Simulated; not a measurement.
# Cd2Se4O10, PBE: a self-consistent calculation at fixed positions

Program: an electronic-structure code (development build), plane waves with its own PAW datasets. The cell is a crystal's, with a point defect. It was generated, and needn't be a real material.

## Input

Lengths are in Å, energies in eV and positions fractional. Keys for the starting density, mixing and convergence are left out.

```yaml
crystal:
  lattice:
    - [4.174017, 5.518357, -0.0926]
    - [4.159935, -5.508374, -0.091831]
    - [3.188068, 0.004031, -5.304982]
  atoms:
    - { symbol: Cd, position: [0.602702, 0.389493, 0.767529] }
    - { symbol: Se, position: [0.407407, 0.577756, 0.257455] }
    - { symbol: Cd, position: [0.26764, 0.994738, 0.376573] }
    - { symbol: Se, position: [0.020747, 0.712545, 0.13345] }
    - { symbol: Se, position: [0.741983, 0.007848, 0.613645] }
    - { symbol: Se, position: [0.009775, 0.292223, 0.871777] }
    - { symbol: O, position: [0.487583, 0.929764, 0.259849] }
    - { symbol: O, position: [0.060936, 0.525135, 0.24689] }
    - { symbol: O, position: [0.513274, 0.083129, 0.73976] }
    - { symbol: O, position: [0.908506, 0.466837, 0.779801] }
    - { symbol: O, position: [0.406906, 0.266343, 0.185453] }
    - { symbol: O, position: [0.728224, 0.588713, 0.322199] }
    - { symbol: O, position: [0.6046, 0.739807, 0.802436] }
    - { symbol: O, position: [0.261679, 0.395635, 0.695889] }
    - { symbol: O, position: [0.084772, 0.932886, 0.250631] }
    - { symbol: O, position: [0.903263, 0.094229, 0.760491] }
kpoints:
  mp_grid: { grid: [3, 3, 4], shift: [0.0, 0.5, 0.0] }
magnetization:
  spin_polarized: false
scf:
  occupations: { method: fermi_dirac }
  lower_state_search: "off"
hamiltonian:
  pseudopotentials: { kind: paw }
  xc: pbe
basis:
  ecutwfc: 420
```

## Result

- Free energy: -44032.3854 eV per cell, -2752.0241 eV per atom (its zero depends on the PAW datasets)
- Energy extrapolated to zero smearing: -44032.3381 eV per cell
- Valence electrons: 164
- k-points at the start of the run: 19
- Spin: not polarised

Electrons near each atom are the smooth valence density's integral over a sphere (radii in Å: Cd 1.40, Se 1.40, O 0.95). The spheres may overlap, only waves up to 11 Å⁻¹ are summed, and the values aren't ionic charges.

| Atom | Electrons |
|---|---|
| Cd 1 | 18.80 |
| Se 2 | 14.39 |
| Cd 3 | 21.11 |
| Se 4 | 17.59 |
| Se 5 | 16.54 |
| Se 6 | 17.61 |
| O 7 | 5.68 |
| O 8 | 6.23 |
| O 9 | 5.64 |
| O 10 | 5.90 |
| O 11 | 5.84 |
| O 12 | 5.66 |
| O 13 | 5.78 |
| O 14 | 5.94 |
| O 15 | 5.84 |
| O 16 | 5.83 |

Long-wave Fourier components of the smooth valence density, as its integral over the cell times exp(-iG·r), in electrons:

| h k l | d, Å | Re | Im |
|---|---|---|---|
| 1 0 0 | 5.944 | -2.95 | -1.61 |
| 0 1 0 | 5.933 | -2.56 | -6.68 |
| 1 -1 0 | 5.513 | -2.11 | -8.62 |
| 1 0 1 | 5.280 | -28.4 | -0.35 |
| 0 1 1 | 5.272 | 19.1 | -7.39 |
| 0 0 1 | 5.233 | -2.21 | 0.12 |
| 1 1 1 | 4.112 | -2.47 | 4.30 |
| 1 -1 1 | 3.796 | -28.1 | -0.13 |
| 1 -1 -1 | 3.796 | 23.3 | 0.81 |
| 1 1 0 | 3.524 | 4.55 | -1.80 |
| 2 0 1 | 3.300 | 55.7 | -5.85 |
| 0 2 1 | 3.292 | -59.8 | -5.60 |
| 1 0 -1 | 3.266 | 53.9 | 3.14 |
| 0 1 -1 | 3.264 | -58.8 | 1.85 |

This state isn't known to be the ground state.
